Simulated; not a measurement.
# Ni2Rh2, PBE: a self-consistent calculation at fixed positions

Program: an electronic-structure code (development build), plane waves with its own PAW datasets. The cell is a known structure type with other elements put in, then strained and with its atoms displaced. It was generated, and needn't be a real material.

## Input

Lengths are in Å, energies in eV and positions fractional. Keys for the starting density, mixing and convergence are left out.

```yaml
crystal:
  lattice:
    - [3.518589, -0.041879, -0.008516]
    - [-1.795563, 3.059964, 0.003448]
    - [-0.012121, -0.00133, 5.091309]
  atoms:
    - { symbol: Ni, position: [0.949184, 0.984947, 0.960976] }
    - { symbol: Ni, position: [0.042937, 0.997048, 0.464531] }
    - { symbol: Rh, position: [0.388636, 0.701558, 0.209169] }
    - { symbol: Rh, position: [0.645244, 0.357292, 0.741086] }
kpoints:
  mp_grid: { grid: [6, 6, 4], shift: [0.0, 0.0, 0.0] }
magnetization:
  spin_polarized: false
scf:
  occupations: { method: fermi_dirac }
  lower_state_search: "off"
hamiltonian:
  pseudopotentials: { kind: paw }
  xc: pbe
basis:
  ecutwfc: 420
```

## Result

- Free energy: -24482.0653 eV per cell, -6120.5163 eV per atom (its zero depends on the PAW datasets)
- Energy extrapolated to zero smearing: -24481.9262 eV per cell
- Valence electrons: 70
- k-points at the start of the run: 76
- Spin: not polarised

Electrons near each atom are the smooth valence density's integral over a sphere (radii in Å: Ni 1.38, Rh 1.40). The spheres may overlap, only waves up to 11 Å⁻¹ are summed, and the values aren't ionic charges.

| Atom | Electrons |
|---|---|
| Ni 1 | 18.54 |
| Ni 2 | 18.07 |
| Rh 3 | 16.49 |
| Rh 4 | 16.45 |

Long-wave Fourier components of the smooth valence density, as its integral over the cell times exp(-iG·r), in electrons:

| h k l | d, Å | Re | Im |
|---|---|---|---|
| 0 0 1 | 5.091 | 2.74 | 0.79 |
| 1 -1 0 | 3.076 | 19.8 | -1.39 |
| 0 1 0 | 3.038 | 17.2 | 3.41 |
| 1 0 0 | 3.014 | 11.2 | 2.23 |
| 1 -1 -1 | 2.638 | -16.8 | 7.39 |
| 1 -1 1 | 2.628 | 15.4 | 10.6 |
| 0 1 -1 | 2.610 | -16.2 | 6.48 |
| 0 1 1 | 2.608 | 15.2 | 0.72 |
| 1 0 -1 | 2.598 | 13.1 | 3.73 |
| 1 0 1 | 2.588 | -16.5 | 6.59 |
| 0 0 2 | 2.546 | 5.15 | 5.72 |
| 1 -1 -2 | 1.965 | 19.0 | -9.94 |
| 1 -1 2 | 1.958 | 23.7 | 10.8 |
| 0 1 -2 | 1.952 | 21.9 | -9.89 |

This state isn't known to be the ground state.
